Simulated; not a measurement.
# SbS4Cu3, r2SCAN: a self-consistent calculation at fixed positions

Program: an electronic-structure code (development build), plane waves with its own PAW datasets. The cell matches entry 1538022 of the Crystallography Open Database, at 0.985 times its volume per atom.

## Input

Lengths are in Å, energies in eV and positions fractional. Keys for the starting density, mixing and convergence are left out.

```yaml
crystal:
  lattice:
    - [-2.6763094, 2.6763094, 5.35261881]
    - [2.6763094, -2.6763094, 5.35261881]
    - [2.6763094, 2.6763094, -5.35261881]
  atoms:
    - { symbol: Sb, position: [0.0, 0.0, 0.0] }
    - { symbol: S, position: [0.375, 0.375, 0.5] }
    - { symbol: S, position: [0.625, 0.125, 0.0] }
    - { symbol: S, position: [0.875, 0.875, 0.5] }
    - { symbol: S, position: [0.125, 0.625, 0.0] }
    - { symbol: Cu, position: [0.75, 0.25, 0.5] }
    - { symbol: Cu, position: [0.25, 0.75, 0.5] }
    - { symbol: Cu, position: [0.5, 0.5, 0.0] }
kpoints:
  mp_grid: { grid: [4, 4, 5], shift: [0.0, 0.0, 0.5] }
magnetization:
  spin_polarized: true
scf:
  occupations: { method: fermi_dirac }
hamiltonian:
  pseudopotentials: { kind: paw }
  xc: r2scan
basis:
  ecutwfc: 500
```

## Result

- Free energy: -30018.2977 eV per cell, -3752.2872 eV per atom (its zero depends on the PAW datasets)
- Energy extrapolated to zero smearing: -30018.2953 eV per cell
- Valence electrons: 96
- k-points at the start of the run: 27
- Spin: collinear, with every site's spin moment under 0.01 μB

Electrons near each atom are the smooth valence density's integral over a sphere (radii in Å: Sb 1.40, S 1.32, Cu 1.40). The spheres may overlap, only waves up to 11 Å⁻¹ are summed, and the values aren't ionic charges.

| Atom | Electrons |
|---|---|
| Sb 1 | 13.41 |
| S 2 | 5.51 |
| S 3 | 5.51 |
| S 4 | 5.51 |
| S 5 | 5.51 |
| Cu 6 | 18.72 |
| Cu 7 | 18.72 |
| Cu 8 | 18.74 |

Long-wave Fourier components of the smooth valence density, as its integral over the cell times exp(-iG·r), in electrons:

| h k l | d, Å | Re | Im |
|---|---|---|---|
| 1 1 -1 | 5.353 | -5.11 | 0.00 |
| 0 1 0 | 4.787 | -5.30 | 0.00 |
| 0 1 -1 | 4.787 | -5.30 | 0.00 |
| 1 0 0 | 4.787 | -5.30 | 0.00 |
| 1 0 -1 | 4.787 | -5.30 | 0.00 |
| 0 0 1 | 3.785 | -5.73 | 0.00 |
| 1 -1 0 | 3.785 | -5.73 | 0.00 |
| 0 2 -1 | 3.090 | 53.3 | -11.0 |
| 1 1 0 | 3.090 | 53.3 | 11.0 |
| 1 1 -2 | 3.090 | 53.3 | 11.0 |
| 2 0 -1 | 3.090 | 53.3 | -11.0 |
| 1 2 -2 | 2.969 | -5.95 | 0.00 |
| 1 2 -1 | 2.969 | -5.95 | 0.00 |
| 2 1 -2 | 2.969 | -5.95 | 0.00 |

This state isn't known to be the ground state.
